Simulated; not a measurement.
# NdBi, LDA +U with spin-orbit coupling: a self-consistent calculation at fixed positions

Program: an electronic-structure code (development build), plane waves with its own PAW datasets. The cell matches entry 9008686 of the Crystallography Open Database, at 0.972 times its volume per atom.

## Input

Lengths are in Å, energies in eV and positions fractional. Keys for the starting density, mixing and convergence are left out.

```yaml
crystal:
  lattice:
    - [0.0, 3.181384, 3.181384]
    - [3.181384, 0.0, 3.181384]
    - [3.181384, 3.181384, 0.0]
  atoms:
    - { symbol: Nd, position: [0.0, 0.0, 0.0] }
    - { symbol: Bi, position: [0.5, 0.5, 0.5] }
kpoints:
  mp_grid: { grid: [5, 5, 5], shift: [0.0, 0.0, 0.0] }
magnetization:
  noncollinear: true
  spin_orbit: true
scf:
  occupations: { method: fermi_dirac }
hamiltonian:
  pseudopotentials: { kind: paw_fr }
  xc: lda
  hubbard:
    projectors: all-electron-ortho-atomic
    sites: [{ species: Nd, l: f, u_eff: 6.13 }]
basis:
  ecutwfc: 420
```

## Result

- Free energy: -19275.2463 eV per cell, -9637.6231 eV per atom (its zero depends on the PAW datasets)
- Energy extrapolated to zero smearing: -19275.1890 eV per cell
- Valence electrons: 29
- k-points at the start of the run: 63 (the crystal's symmetry wasn't imposed)
- Spin: spinor wavefunctions, with every site's spin moment under 0.01 μB

Electrons near each atom are the smooth valence density's integral over a sphere (radii in Å: Nd 1.40, Bi 1.40). The spheres may overlap, only waves up to 11 Å⁻¹ are summed, and the values aren't ionic charges.

| Atom | Electrons |
|---|---|
| Nd 1 | 11.58 |
| Bi 2 | 13.14 |

Eigenvalues of the Hubbard occupation matrices (spin and orbital together):

- Nd 1 4f: 0.00 0.00 0.00 0.00 0.00 0.00 0.01 0.01 0.01 0.01 0.75 0.75 0.99 0.99

Long-wave Fourier components of the smooth valence density, as its integral over the cell times exp(-iG·r), in electrons:

| h k l | d, Å | Re | Im |
|---|---|---|---|
| 0 1 0 | 3.674 | -1.48 | 0.00 |
| 1 0 0 | 3.674 | -1.48 | 0.00 |
| 0 0 1 | 3.674 | -1.48 | 0.00 |
| 1 1 1 | 3.674 | -1.48 | 0.00 |
| 1 1 0 | 3.181 | 15.5 | 0.00 |
| 0 1 1 | 3.181 | 15.5 | 0.00 |
| 1 0 1 | 3.181 | 15.5 | 0.00 |
| 1 -1 0 | 2.250 | 9.55 | 0.00 |
| 1 2 1 | 2.250 | 9.55 | 0.00 |
| 2 1 1 | 2.250 | 9.57 | 0.00 |
| 0 1 -1 | 2.250 | 9.57 | 0.00 |
| 1 0 -1 | 2.250 | 9.55 | 0.00 |
| 1 1 2 | 2.250 | 9.55 | 0.00 |
| 1 2 0 | 1.918 | -1.00 | 0.00 |

A later search on this cell and these settings reached a state 1095 meV per atom lower, so the state above isn't the ground state. An open f shell has many self-consistent states, and a run often ends in a higher one.
